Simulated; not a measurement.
# Rb2Te2Au2, PBE: a self-consistent calculation at fixed positions

Program: an electronic-structure code (development build), plane waves with its own PAW datasets. The cell is disordered. It was generated, and needn't be a real material.

## Input

Lengths are in Å, energies in eV and positions fractional. Keys for the starting density, mixing and convergence are left out.

```yaml
crystal:
  lattice:
    - [6.254608, 0.123791, 0.317126]
    - [-0.158028, 6.054498, -0.11345]
    - [0.022058, -0.132171, 5.899318]
  atoms:
    - { symbol: Rb, position: [0.165365, 0.324725, 0.355632] }
    - { symbol: Rb, position: [0.866731, 0.806898, 0.734935] }
    - { symbol: Te, position: [0.347067, 0.083313, 0.835568] }
    - { symbol: Te, position: [0.358458, 0.577649, 0.845124] }
    - { symbol: Au, position: [0.427529, 0.830374, 0.401129] }
    - { symbol: Au, position: [0.679173, 0.474225, 0.170279] }
kpoints:
  mp_grid: { grid: [3, 3, 3], shift: [0.5, 0.0, 0.5] }
magnetization:
  spin_polarized: false
scf:
  occupations: { method: fermi_dirac, width: 0.0265 }
  lower_state_search: "off"
hamiltonian:
  pseudopotentials: { kind: paw }
  xc: pbe
basis:
  ecutwfc: 420
```

## Result

- Free energy: -46793.9310 eV per cell, -7798.9885 eV per atom (its zero depends on the PAW datasets)
- Energy extrapolated to zero smearing: -46793.9299 eV per cell
- Valence electrons: 88
- k-points at the start of the run: 14
- Spin: not polarised

Electrons near each atom are the smooth valence density's integral over a sphere (radii in Å: Rb 1.40, Te 1.40, Au 1.40). The spheres may overlap, only waves up to 11 Å⁻¹ are summed, and the values aren't ionic charges.

| Atom | Electrons |
|---|---|
| Rb 1 | 7.50 |
| Rb 2 | 7.48 |
| Te 3 | 14.04 |
| Te 4 | 14.06 |
| Au 5 | 17.68 |
| Au 6 | 17.71 |

Long-wave Fourier components of the smooth valence density, as the integral over the cell of the density times exp(-iG·r), in electrons:

| h k l | d, Å | Re | Im |
|---|---|---|---|
| 1 0 0 | 6.255 | -30.8 | -15.2 |
| 0 1 0 | 6.052 | -9.49 | 11.9 |
| 0 0 1 | 5.887 | 4.16 | 0.13 |
| 1 0 1 | 4.407 | 13.9 | 7.13 |
| 1 -1 0 | 4.360 | 1.92 | -3.24 |
| 1 1 0 | 4.338 | -0.75 | -22.7 |
| 0 1 -1 | 4.309 | -8.41 | -22.0 |
| 1 0 -1 | 4.177 | -17.7 | 1.35 |
| 0 1 1 | 4.136 | -15.4 | 4.02 |
| 1 -1 1 | 3.622 | 8.16 | -7.84 |
| 1 1 1 | 3.506 | -13.5 | 0.59 |
| 1 1 -1 | 3.479 | 29.2 | 10.1 |
| 1 -1 -1 | 3.397 | 10.2 | -20.2 |
| 2 0 0 | 3.127 | -8.18 | 18.9 |

This state isn't known to be the ground state.
